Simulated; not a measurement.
# Hg4Sr2Si4, a composed functional: a self-consistent calculation at fixed positions

Program: an electronic-structure code (development build), plane waves with its own PAW datasets. The cell is a known structure type with other elements put in, then strained and with its atoms displaced. It was generated, and needn't be a real material.

## Input

Lengths are in Å, energies in eV and positions fractional. Keys for the starting density, mixing and convergence are left out.

```yaml
crystal:
  lattice:
    - [0.124177, 5.359674, 3.322974]
    - [-0.103069, -5.595325, 3.6928]
    - [6.213271, 0.246838, -3.489081]
  atoms:
    - { symbol: Hg, position: [0.29584, 0.303468, 0.679641] }
    - { symbol: Hg, position: [0.65034, 0.587969, 0.271855] }
    - { symbol: Hg, position: [0.331566, 0.829842, 0.703469] }
    - { symbol: Hg, position: [0.119712, 0.57017, 0.177035] }
    - { symbol: Sr, position: [0.02404, 0.020592, 0.014707] }
    - { symbol: Sr, position: [0.705542, 0.241467, 0.433841] }
    - { symbol: Si, position: [0.310832, 0.616047, 0.97256] }
    - { symbol: Si, position: [0.659797, 0.333307, 0.047816] }
    - { symbol: Si, position: [0.492638, 0.621074, 0.561058] }
    - { symbol: Si, position: [0.060385, 0.87722, 0.484396] }
kpoints:
  mp_grid: { grid: [4, 4, 3], shift: [0.0, 0.0, 0.5] }
magnetization:
  spin_polarized: false
scf:
  occupations: { method: fermi_dirac }
  lower_state_search: "off"
hamiltonian:
  pseudopotentials: { kind: paw }
  xc: { exchange: b88, correlation: pbe }
basis:
  ecutwfc: 420
```

## Result

- Free energy: -65083.7833 eV per cell, -6508.3783 eV per atom (its zero depends on the PAW datasets)
- Energy extrapolated to zero smearing: -65083.7181 eV per cell
- Valence electrons: 116
- k-points at the start of the run: 26
- Spin: not polarised

Electrons near each atom are the smooth valence density's integral over a sphere (radii in Å: Hg 1.40, Sr 1.40, Si 1.40). The spheres may overlap, only waves up to 11 Å⁻¹ are summed, and the values aren't ionic charges.

| Atom | Electrons |
|---|---|
| Hg 1 | 18.95 |
| Hg 2 | 19.37 |
| Hg 3 | 19.04 |
| Hg 4 | 19.05 |
| Sr 5 | 7.97 |
| Sr 6 | 8.03 |
| Si 7 | 3.86 |
| Si 8 | 4.30 |
| Si 9 | 3.74 |
| Si 10 | 3.97 |

Long-wave Fourier components of the smooth valence density, as its integral over the cell times exp(-iG·r), in electrons:

| h k l | d, Å | Re | Im |
|---|---|---|---|
| 0 0 1 | 6.220 | -6.54 | -3.89 |
| 0 1 -1 | 5.502 | -12.3 | -23.2 |
| 1 -1 0 | 5.465 | 0.49 | -2.51 |
| 0 1 0 | 5.432 | -23.1 | 9.93 |
| 1 0 0 | 5.257 | -8.13 | -24.2 |
| 1 0 -1 | 5.144 | -17.7 | 11.9 |
| 1 -1 1 | 4.193 | -7.39 | 5.23 |
| 1 -1 -1 | 4.023 | 1.82 | 3.54 |
| 1 1 -1 | 3.502 | -1.67 | 7.67 |
| 0 1 -2 | 3.453 | 17.7 | -21.9 |
| 1 0 1 | 3.404 | 42.8 | -12.9 |
| 0 1 1 | 3.401 | 8.67 | 29.4 |
| 1 0 -2 | 3.313 | 42.1 | 18.5 |
| 1 -2 1 | 3.240 | -5.83 | -11.0 |

This state isn't known to be the ground state.
